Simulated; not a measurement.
# LaHg2, a composed functional: a self-consistent calculation at fixed positions

Program: an electronic-structure code (development build), plane waves with its own PAW datasets. The cell is a known structure type with other elements put in, at an estimated volume, with no exact symmetry. It was generated, and needn't be a real material.

## Input

Lengths are in Å, energies in eV and positions fractional. Keys for the starting density, mixing and convergence are left out.

```yaml
crystal:
  lattice:
    - [2.45391644, 4.50347317, -0.09237882]
    - [-2.40569597, 4.47563317, 0.07807856]
    - [-0.12514427, -0.00606124, 3.71932109]
  atoms:
    - { symbol: La, position: [0.06118, 0.976323, 0.994114] }
    - { symbol: Hg, position: [0.235992, 0.338369, 0.404198] }
    - { symbol: Hg, position: [0.685621, 0.617025, 0.516681] }
kpoints:
  mp_grid: { grid: [4, 4, 5], shift: [0.0, 0.0, 0.0] }
magnetization:
  spin_polarized: false
scf:
  occupations: { method: tetrahedron }
  lower_state_search: "off"
hamiltonian:
  pseudopotentials: { kind: paw }
  xc:
    exchange: { pbe: { weight: 1.0, kappa: 1.202, mu: 0.2796 } }
    correlation: pbe
basis:
  ecutwfc: 420
```

## Result

- Free energy: -34167.6838 eV per cell, -11389.2279 eV per atom (its zero depends on the PAW datasets)
- Valence electrons: 51
- k-points at the start of the run: 42
- Spin: not polarised

Electrons near each atom are the smooth valence density's integral over a sphere (radii in Å: La 1.40, Hg 1.40). The spheres may overlap, only waves up to 11 Å⁻¹ are summed, and the values aren't ionic charges.

| Atom | Electrons |
|---|---|
| La 1 | 8.26 |
| Hg 2 | 18.83 |
| Hg 3 | 18.80 |

Long-wave Fourier components of the smooth valence density, as its integral over the cell times exp(-iG·r), in electrons:

| h k l | d, Å | Re | Im |
|---|---|---|---|
| 1 1 0 | 4.489 | -13.0 | -9.54 |
| 1 0 0 | 4.287 | 1.06 | -3.66 |
| 0 1 0 | 4.248 | -13.6 | -1.87 |
| 0 0 1 | 3.713 | -21.1 | -6.54 |
| 1 0 -1 | 2.897 | 15.3 | -1.54 |
| 0 1 1 | 2.881 | 11.1 | 3.71 |
| 1 1 -1 | 2.865 | 11.9 | 0.23 |
| 1 1 1 | 2.857 | 20.5 | 11.8 |
| 1 0 1 | 2.724 | -0.79 | -3.23 |
| 0 1 -1 | 2.717 | 22.9 | -1.78 |
| 2 1 0 | 2.560 | 17.0 | 8.98 |
| 1 2 0 | 2.535 | 21.1 | 10.4 |
| 1 -1 0 | 2.425 | 19.4 | 0.51 |
| 2 2 0 | 2.245 | 0.11 | -2.70 |

This state isn't known to be the ground state.
